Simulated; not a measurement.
# Ga7N8, r2SCAN: a self-consistent calculation at fixed positions

Program: an electronic-structure code (development build), plane waves with its own PAW datasets. The cell is a crystal's, with a point defect. It was generated, and needn't be a real material.

## Input

Lengths are in Å, energies in eV and positions fractional. Keys for the starting density, mixing and convergence are left out.

```yaml
crystal:
  lattice:
    - [0.0, 4.50602331, 4.50602331]
    - [4.50602331, 0.0, 4.50602331]
    - [4.50602331, 4.50602331, 0.0]
  atoms:
    - { symbol: Ga, position: [0.0, 0.0, 0.5] }
    - { symbol: Ga, position: [0.0, 0.5, 0.0] }
    - { symbol: Ga, position: [0.0, 0.5, 0.5] }
    - { symbol: Ga, position: [0.5, 0.0, 0.0] }
    - { symbol: Ga, position: [0.5, 0.0, 0.5] }
    - { symbol: Ga, position: [0.5, 0.5, 0.0] }
    - { symbol: Ga, position: [0.5, 0.5, 0.5] }
    - { symbol: "N", position: [0.125, 0.125, 0.125], spin: 0.5 }
    - { symbol: "N", position: [0.125, 0.125, 0.625], spin: 0.5 }
    - { symbol: "N", position: [0.125, 0.625, 0.125], spin: 0.5 }
    - { symbol: "N", position: [0.125, 0.625, 0.625] }
    - { symbol: "N", position: [0.625, 0.125, 0.125], spin: 0.5 }
    - { symbol: "N", position: [0.625, 0.125, 0.625] }
    - { symbol: "N", position: [0.625, 0.625, 0.125] }
    - { symbol: "N", position: [0.625, 0.625, 0.625] }
kpoints:
  mp_grid: { grid: [4, 4, 4], shift: [0.0, 0.0, 0.0] }
magnetization:
  spin_polarized: true
scf:
  occupations: { method: fermi_dirac, width: 0.0239 }
hamiltonian:
  pseudopotentials: { kind: paw }
  xc: r2scan
basis:
  ecutwfc: 500
total_charge: -1
```

## Result

- Free energy: -29604.9248 eV per cell, -1973.6617 eV per atom (its zero depends on the PAW datasets)
- Energy extrapolated to zero smearing: -29604.9240 eV per cell
- Valence electrons: 132
- k-points at the start of the run: 8
- Spin: collinear
- Total spin moment of the cell: about 2.0 μB

Electrons near each atom are the smooth valence density's integral over a sphere (radii in Å: Ga 1.40, N 1.02). The spheres may overlap, only waves up to 11 Å⁻¹ are summed, and the values aren't ionic charges. The spin moments are the program's own, from other spheres that don't overlap.

| Atom | Electrons | Spin moment, μB |
|---|---|---|
| Ga 1 | 12.99 | 0.00 |
| Ga 2 | 12.99 | 0.00 |
| Ga 3 | 12.99 | 0.00 |
| Ga 4 | 12.99 | 0.00 |
| Ga 5 | 12.99 | 0.00 |
| Ga 6 | 12.99 | 0.00 |
| Ga 7 | 12.96 | 0.00 |
| N 8 | 4.84 | 0.43 |
| N 9 | 4.84 | 0.43 |
| N 10 | 4.84 | 0.43 |
| N 11 | 5.05 | -0.01 |
| N 12 | 4.84 | 0.43 |
| N 13 | 5.05 | -0.01 |
| N 14 | 5.05 | -0.01 |
| N 15 | 5.05 | -0.01 |

Long-wave Fourier components of the smooth valence density, as its integral over the cell times exp(-iG·r), in electrons:

| h k l | d, Å | Re | Im |
|---|---|---|---|
| 0 0 1 | 5.203 | -11.1 | -0.01 |
| 0 1 0 | 5.203 | -11.1 | -0.01 |
| 1 0 0 | 5.203 | -11.1 | -0.01 |
| 1 1 1 | 5.203 | -11.1 | 0.01 |
| 0 1 1 | 4.506 | -10.6 | 0.00 |
| 1 0 1 | 4.506 | -10.6 | 0.00 |
| 1 1 0 | 4.506 | -10.6 | 0.00 |
| 1 2 1 | 3.186 | -9.26 | 0.00 |
| 2 1 1 | 3.186 | -9.26 | 0.00 |
| 0 1 -1 | 3.186 | -9.26 | 0.00 |
| 1 0 -1 | 3.186 | -9.26 | 0.00 |
| 1 1 2 | 3.186 | -9.26 | 0.00 |
| 1 -1 0 | 3.186 | -9.26 | 0.00 |
| 0 1 2 | 2.717 | -8.45 | 0.11 |

This state isn't known to be the ground state.
